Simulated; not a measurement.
# Y6I4Al4, r2SCAN: a self-consistent calculation at fixed positions

Program: an electronic-structure code (development build), plane waves with its own PAW datasets. The cell is a known structure type with other elements put in, then strained and with its atoms displaced. It was generated, and needn't be a real material.

## Input

Lengths are in Å, energies in eV and positions fractional. Keys for the starting density, mixing and convergence are left out.

```yaml
crystal:
  lattice:
    - [0.116214, 4.242115, -0.106577]
    - [9.227829, -1.85525, -0.091424]
    - [-3.042402, 2.287775, -10.067824]
  atoms:
    - { symbol: "Y", position: [0.475422, 0.624235, 0.694972] }
    - { symbol: "Y", position: [0.560462, 0.379576, 0.306669] }
    - { symbol: "Y", position: [0.305023, 0.70416, 0.196149] }
    - { symbol: "Y", position: [0.759571, 0.310617, 0.788434] }
    - { symbol: "Y", position: [0.121558, 0.936564, 0.60472] }
    - { symbol: "Y", position: [0.861574, 0.055653, 0.392924] }
    - { symbol: I, position: [0.887549, 0.666303, 0.946196] }
    - { symbol: I, position: [0.143183, 0.350608, 0.064936] }
    - { symbol: I, position: [0.561888, 0.995923, 0.823398] }
    - { symbol: I, position: [0.420417, 0.036345, 0.163406] }
    - { symbol: Al, position: [0.65375, 0.711493, 0.416559] }
    - { symbol: Al, position: [0.31929, 0.290489, 0.605726] }
    - { symbol: Al, position: [0.063352, 0.61621, 0.477728] }
    - { symbol: Al, position: [0.937936, 0.388608, 0.523191] }
kpoints:
  mp_grid: { grid: [5, 2, 2], shift: [0.5, 0.5, 0.5] }
magnetization:
  spin_polarized: false
scf:
  occupations: { method: fermi_dirac }
  lower_state_search: "off"
hamiltonian:
  pseudopotentials: { kind: paw }
  xc: r2scan
total_charge: -2
basis:
  ecutwfc: 500
```

## Result

- Free energy: -55423.7118 eV per cell, -3958.8366 eV per atom (its zero depends on the PAW datasets)
- Energy extrapolated to zero smearing: -55423.5954 eV per cell
- Valence electrons: 148
- k-points at the start of the run: 10
- Spin: not polarised

Electrons near each atom are the smooth valence density's integral over a sphere (radii in Å: Y 1.40, I 1.40, Al 1.40). The spheres may overlap, only waves up to 11 Å⁻¹ are summed, and the values aren't ionic charges.

| Atom | Electrons |
|---|---|
| Y 1 | 8.92 |
| Y 2 | 8.92 |
| Y 3 | 8.86 |
| Y 4 | 8.96 |
| Y 5 | 8.95 |
| Y 6 | 8.89 |
| I 7 | 15.21 |
| I 8 | 15.21 |
| I 9 | 15.26 |
| I 10 | 15.24 |
| Al 11 | 2.29 |
| Al 12 | 2.31 |
| Al 13 | 2.53 |
| Al 14 | 2.47 |

Long-wave Fourier components of the smooth valence density, as its integral over the cell times exp(-iG·r), in electrons:

| h k l | d, Å | Re | Im |
|---|---|---|---|
| 0 0 1 | 10.052 | 18.3 | 0.11 |
| 0 1 0 | 8.898 | 6.59 | -1.28 |
| 0 1 -1 | 7.855 | 1.66 | -1.12 |
| 0 1 1 | 5.888 | -15.8 | 0.73 |
| 0 1 -2 | 5.027 | -10.2 | 3.16 |
| 0 0 2 | 5.026 | -11.7 | -4.03 |
| 0 2 -1 | 4.575 | -9.08 | -3.55 |
| 0 2 0 | 4.449 | 12.0 | -2.32 |
| 1 0 0 | 4.109 | -9.78 | -0.62 |
| 1 0 1 | 4.081 | -17.6 | -2.07 |
| 1 -1 1 | 4.066 | -14.0 | -4.14 |
| 0 2 -2 | 3.928 | -16.5 | -0.22 |
| 0 1 2 | 3.927 | -11.5 | 4.23 |
| 1 -1 0 | 3.893 | -14.6 | -1.99 |

This state isn't known to be the ground state.
